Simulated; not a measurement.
# Ni2P2Tm, PBE: a self-consistent calculation at fixed positions

Program: an electronic-structure code (development build), plane waves with its own PAW datasets. The cell is strained, with displaced atoms. It was generated, and needn't be a real material.

## Input

Lengths are in Å, energies in eV and positions fractional. Keys for the starting density, mixing and convergence are left out.

```yaml
crystal:
  lattice:
    - [0.008513, 3.927586, 0.031711]
    - [3.791414, 0.008513, -0.021526]
    - [1.926174, 1.929438, -4.764048]
  atoms:
    - { symbol: Ni, position: [0.754637, 0.238586, 0.514084] }
    - { symbol: Ni, position: [0.242684, 0.761655, 0.487245] }
    - { symbol: P, position: [0.363194, 0.368987, 0.243592] }
    - { symbol: P, position: [0.600694, 0.633088, 0.756081] }
    - { symbol: Tm, position: [0.018367, 0.974701, 0.992961] }
kpoints:
  mp_grid: { grid: [5, 5, 4], shift: [0.5, 0.0, 0.0] }
magnetization:
  spin_polarized: false
scf:
  occupations: { method: fermi_dirac }
  lower_state_search: "off"
hamiltonian:
  pseudopotentials: { kind: paw }
  xc: pbe
basis:
  ecutwfc: 420
```

## Result

- Free energy: -26106.9019 eV per cell, -5221.3804 eV per atom (its zero depends on the PAW datasets)
- Energy extrapolated to zero smearing: -26106.7075 eV per cell
- Valence electrons: 69
- k-points at the start of the run: 51
- Spin: not polarised

Electrons near each atom are the smooth valence density's integral over a sphere (radii in Å: Ni 1.38, P 1.39, Tm 1.40). The spheres may overlap, only waves up to 11 Å⁻¹ are summed, and the values aren't ionic charges.

| Atom | Electrons |
|---|---|
| Ni 1 | 18.17 |
| Ni 2 | 18.17 |
| P 3 | 5.04 |
| P 4 | 5.05 |
| Tm 5 | 21.02 |

Long-wave Fourier components of the smooth valence density, as its integral over the cell times exp(-iG·r), in electrons:

| h k l | d, Å | Re | Im |
|---|---|---|---|
| 0 0 1 | 4.768 | -12.3 | 0.99 |
| 1 0 0 | 3.652 | 14.8 | -2.45 |
| 1 0 1 | 3.611 | 10.3 | -1.67 |
| 0 1 1 | 3.537 | 13.5 | 3.51 |
| 0 1 0 | 3.510 | 15.9 | 2.75 |
| 1 1 1 | 2.734 | -8.37 | 1.54 |
| 1 -1 0 | 2.721 | -8.79 | -3.92 |
| 1 0 -1 | 2.491 | 16.3 | -2.05 |
| 1 0 2 | 2.451 | 20.2 | -0.22 |
| 0 1 2 | 2.450 | 12.2 | 3.40 |
| 0 1 -1 | 2.423 | 11.1 | 1.55 |
| 0 0 2 | 2.384 | 35.1 | 1.00 |
| 1 -1 -1 | 2.384 | 36.9 | -3.89 |
| 1 1 0 | 2.375 | 37.3 | 0.76 |

This state isn't known to be the ground state.
